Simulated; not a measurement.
# Br4Cl2Cd2Bi2, PBE: a self-consistent calculation at fixed positions

Program: an electronic-structure code (development build), plane waves with its own PAW datasets. The cell is disordered. It was generated, and needn't be a real material.

## Input

Lengths are in Å, energies in eV and positions fractional. Keys for the starting density, mixing and convergence are left out.

```yaml
crystal:
  lattice:
    - [6.155943, -0.319208, 0.957644]
    - [-0.916124, 6.206779, 1.417655]
    - [-0.48483, -0.915029, 7.150923]
  atoms:
    - { symbol: Br, position: [0.054674, 0.005917, 0.525704] }
    - { symbol: Br, position: [0.683844, 0.704515, 0.961885] }
    - { symbol: Br, position: [0.134401, 0.938448, 0.923592] }
    - { symbol: Br, position: [0.021427, 0.365123, 0.803724] }
    - { symbol: Cl, position: [0.323248, 0.388166, 0.101717] }
    - { symbol: Cl, position: [0.917243, 0.163414, 0.180778] }
    - { symbol: Cd, position: [0.446511, 0.967022, 0.236254] }
    - { symbol: Cd, position: [0.57463, 0.049812, 0.660807] }
    - { symbol: Bi, position: [0.978068, 0.608009, 0.299397] }
    - { symbol: Bi, position: [0.437361, 0.510933, 0.50342] }
kpoints:
  mp_grid: { grid: [3, 3, 3], shift: [0.5, 0.0, 0.5] }
magnetization:
  spin_polarized: false
scf:
  occupations: { method: fermi_dirac }
  lower_state_search: "off"
hamiltonian:
  pseudopotentials: { kind: paw }
  xc: pbe
basis:
  ecutwfc: 420
```

## Result

- Free energy: -54593.5678 eV per cell, -5459.3568 eV per atom (its zero depends on the PAW datasets)
- Energy extrapolated to zero smearing: -54593.4651 eV per cell
- Valence electrons: 112
- k-points at the start of the run: 14
- Spin: not polarised

Electrons near each atom are the smooth valence density's integral over a sphere (radii in Å: Br 1.40, Cl 1.28, Cd 1.40, Bi 1.40). The spheres may overlap, only waves up to 11 Å⁻¹ are summed, and the values aren't ionic charges.

| Atom | Electrons |
|---|---|
| Br 1 | 5.99 |
| Br 2 | 5.97 |
| Br 3 | 5.97 |
| Br 4 | 5.95 |
| Cl 5 | 6.13 |
| Cl 6 | 6.14 |
| Cd 7 | 18.46 |
| Cd 8 | 18.47 |
| Bi 9 | 12.52 |
| Bi 10 | 12.60 |

Long-wave Fourier components of the smooth valence density, as its integral over the cell times exp(-iG·r), in electrons:

| h k l | d, Å | Re | Im |
|---|---|---|---|
| 0 0 1 | 7.141 | -10.3 | -13.3 |
| 0 1 0 | 6.306 | 16.5 | 1.04 |
| 1 0 0 | 6.124 | -17.0 | -5.02 |
| 0 1 1 | 5.042 | 11.3 | 5.39 |
| 1 0 1 | 4.926 | 2.38 | -4.79 |
| 1 -1 0 | 4.815 | -17.2 | 3.44 |
| 0 1 -1 | 4.465 | -8.25 | -3.72 |
| 1 0 -1 | 4.414 | 20.3 | 2.82 |
| 1 1 0 | 4.066 | -19.3 | 4.61 |
| 1 -1 -1 | 4.003 | 11.1 | -7.14 |
| 1 -1 1 | 3.981 | -2.80 | 5.57 |
| 1 1 1 | 3.790 | -13.2 | -4.41 |
| 0 0 2 | 3.571 | -14.7 | -12.4 |
| 1 1 -1 | 3.323 | 3.08 | -17.7 |

This state isn't known to be the ground state.
